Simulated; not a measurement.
# Mn2Ti2O6, PBE +U: a self-consistent calculation at fixed positions

Program: an electronic-structure code (development build), plane waves with its own PAW datasets. The cell matches entry 9007673 of the Crystallography Open Database, at 0.962 times its volume per atom.

## Input

Lengths are in Å, energies in eV and positions fractional. Keys for the starting density, mixing and convergence are left out.

```yaml
crystal:
  lattice:
    - [2.53678154, 1.46461001, 4.7003763]
    - [-2.53678154, 1.46461001, 4.7003763]
    - [0.0, -2.92922002, 4.7003763]
  atoms:
    - { symbol: Mn, position: [0.36002, 0.36002, 0.36002], spin: 4.5 }
    - { symbol: Mn, position: [0.63998, 0.63998, 0.63998], spin: -4.5 }
    - { symbol: Ti, position: [0.14758, 0.14758, 0.14758], spin: 1.0 }
    - { symbol: Ti, position: [0.85242, 0.85242, 0.85242], spin: -1.0 }
    - { symbol: O, position: [0.56283, 0.95603, 0.21293] }
    - { symbol: O, position: [0.21293, 0.56283, 0.95603] }
    - { symbol: O, position: [0.95603, 0.21293, 0.56283] }
    - { symbol: O, position: [0.43717, 0.04397, 0.78707] }
    - { symbol: O, position: [0.78707, 0.43717, 0.04397] }
    - { symbol: O, position: [0.04397, 0.78707, 0.43717] }
kpoints:
  mp_grid: { grid: [4, 4, 4], shift: [0.5, 0.5, 0.5] }
magnetization:
  spin_polarized: true
scf:
  occupations: { method: fermi_dirac }
hamiltonian:
  pseudopotentials: { kind: paw }
  xc: pbe
  hubbard:
    projectors: all-electron-ortho-atomic
    sites:
      - { species: Mn, l: d, u_eff: 3.43 }
      - { species: Ti, l: d, u_eff: 3.18 }
basis:
  ecutwfc: 420
```

## Result

- Free energy: -16203.7143 eV per cell, -1620.3714 eV per atom (its zero depends on the PAW datasets)
- Energy extrapolated to zero smearing: -16203.7143 eV per cell
- Valence electrons: 90
- k-points at the start of the run: 12
- Spin: collinear
- Total spin moment of the cell: about 0.0 μB

Electrons near each atom are the smooth valence density's integral over a sphere (radii in Å: Mn 1.40, Ti 1.40, O 0.95). The spheres may overlap, only waves up to 11 Å⁻¹ are summed, and the values aren't ionic charges. The spin moments are the program's own, from other spheres that don't overlap.

| Atom | Electrons | Spin moment, μB |
|---|---|---|
| Mn 1 | 14.27 | 4.09 |
| Mn 2 | 14.27 | -4.09 |
| Ti 3 | 12.22 | -0.01 |
| Ti 4 | 12.22 | 0.01 |
| O 5 | 5.80 | 0.00 |
| O 6 | 5.80 | 0.00 |
| O 7 | 5.80 | 0.00 |
| O 8 | 5.80 | 0.00 |
| O 9 | 5.80 | 0.00 |
| O 10 | 5.80 | 0.00 |

Long-wave Fourier components of the smooth valence density, as its integral over the cell times exp(-iG·r), in electrons:

| h k l | d, Å | Re | Im |
|---|---|---|---|
| 1 1 1 | 4.700 | 0.80 | 0.00 |
| 0 0 1 | 4.195 | -1.92 | 0.00 |
| 0 1 0 | 4.195 | -1.92 | 0.00 |
| 1 0 0 | 4.195 | -1.92 | 0.00 |
| 0 1 1 | 3.729 | -12.4 | 0.00 |
| 1 1 0 | 3.729 | -12.4 | 0.00 |
| 1 0 1 | 3.729 | -12.4 | 0.00 |
| 1 2 1 | 2.750 | -27.0 | 0.00 |
| 1 1 2 | 2.750 | -27.0 | 0.00 |
| 2 1 1 | 2.750 | -27.0 | 0.00 |
| 0 1 -1 | 2.537 | 19.6 | 0.00 |
| 1 0 -1 | 2.537 | 19.6 | 0.00 |
| 1 -1 0 | 2.537 | 19.6 | 0.00 |
| 1 2 2 | 2.373 | 3.14 | 0.00 |

This state isn't known to be the ground state.
